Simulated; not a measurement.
# As4Hf2Se6, r2SCAN +U: a self-consistent calculation at fixed positions

Program: an electronic-structure code (development build), plane waves with its own PAW datasets. The cell is a known structure type with other elements put in, at an estimated volume. It was generated, and needn't be a real material.

## Input

Lengths are in Å, energies in eV and positions fractional. Keys for the starting density, mixing and convergence are left out.

```yaml
crystal:
  lattice:
    - [7.903053, 0.0, 0.0]
    - [0.0, 3.761568, 0.0]
    - [-1.332182, 0.0, 10.208423]
  atoms:
    - { symbol: As, position: [0.06445, 0.25, 0.65805] }
    - { symbol: As, position: [0.93555, 0.75, 0.34195] }
    - { symbol: As, position: [0.74973, 0.25, 0.00293] }
    - { symbol: As, position: [0.25027, 0.75, 0.99707] }
    - { symbol: Hf, position: [0.4096, 0.25, 0.33423] }
    - { symbol: Hf, position: [0.5904, 0.75, 0.66577] }
    - { symbol: Se, position: [0.13036, 0.25, 0.19044] }
    - { symbol: Se, position: [0.86964, 0.75, 0.80956] }
    - { symbol: Se, position: [0.45271, 0.25, 0.78917] }
    - { symbol: Se, position: [0.54729, 0.75, 0.21083] }
    - { symbol: Se, position: [0.69076, 0.25, 0.51355] }
    - { symbol: Se, position: [0.30924, 0.75, 0.48645] }
kpoints:
  mp_grid: { grid: [3, 5, 2], shift: [0.0, 0.5, 0.0] }
magnetization:
  spin_polarized: false
scf:
  occupations: { method: fermi_dirac, width: 0.0155 }
  lower_state_search: "off"
hamiltonian:
  pseudopotentials: { kind: paw }
  xc: r2scan
  hubbard:
    projectors: all-electron-ortho-atomic
    sites: [{ species: As, l: p, u_eff: 4.8 }]
basis:
  ecutwfc: 500
```

## Result

- Free energy: -83780.2960 eV per cell, -6981.6913 eV per atom (its zero depends on the PAW datasets)
- Energy extrapolated to zero smearing: -83780.2909 eV per cell
- Valence electrons: 208
- k-points at the start of the run: 12
- Spin: not polarised

Electrons near each atom are the smooth valence density's integral over a sphere (radii in Å: As 1.40, Hf 1.40, Se 1.40). The spheres may overlap, only waves up to 11 Å⁻¹ are summed, and the values aren't ionic charges.

| Atom | Electrons |
|---|---|
| As 1 | 13.51 |
| As 2 | 13.51 |
| As 3 | 13.48 |
| As 4 | 13.48 |
| Hf 5 | 24.07 |
| Hf 6 | 24.07 |
| Se 7 | 14.93 |
| Se 8 | 14.93 |
| Se 9 | 15.16 |
| Se 10 | 15.16 |
| Se 11 | 15.24 |
| Se 12 | 15.24 |

Eigenvalues of the Hubbard occupation matrices (for one spin):

- As 1 4p: 0.15 0.59 0.75
- As 2 4p: 0.15 0.59 0.75
- As 3 4p: 0.18 0.51 0.78
- As 4 4p: 0.18 0.51 0.78

Long-wave Fourier components of the smooth valence density, as its integral over the cell times exp(-iG·r), in electrons:

| h k l | d, Å | Re | Im |
|---|---|---|---|
| 0 0 1 | 10.208 | -24.0 | 0.00 |
| 1 0 0 | 7.837 | -34.2 | 0.00 |
| 1 0 -1 | 6.645 | 43.6 | 0.00 |
| 1 0 1 | 5.861 | -8.62 | 0.00 |
| 0 0 2 | 5.104 | -23.6 | 0.00 |
| 1 0 -2 | 4.555 | 1.40 | 0.00 |
| 1 0 2 | 4.044 | 13.9 | 0.00 |
| 2 0 0 | 3.918 | 10.4 | 0.00 |
| 2 0 -1 | 3.828 | -27.1 | 0.00 |
| 0 1 1 | 3.530 | -12.0 | 0.00 |
| 0 1 -1 | 3.530 | 12.0 | 0.00 |
| 2 0 1 | 3.509 | -7.39 | 0.00 |
| 0 0 3 | 3.403 | 20.6 | 0.00 |
| 1 1 0 | 3.391 | -9.29 | 0.00 |

A later search on this cell and these settings reached a state 49 meV per atom lower, so the state above isn't the ground state.
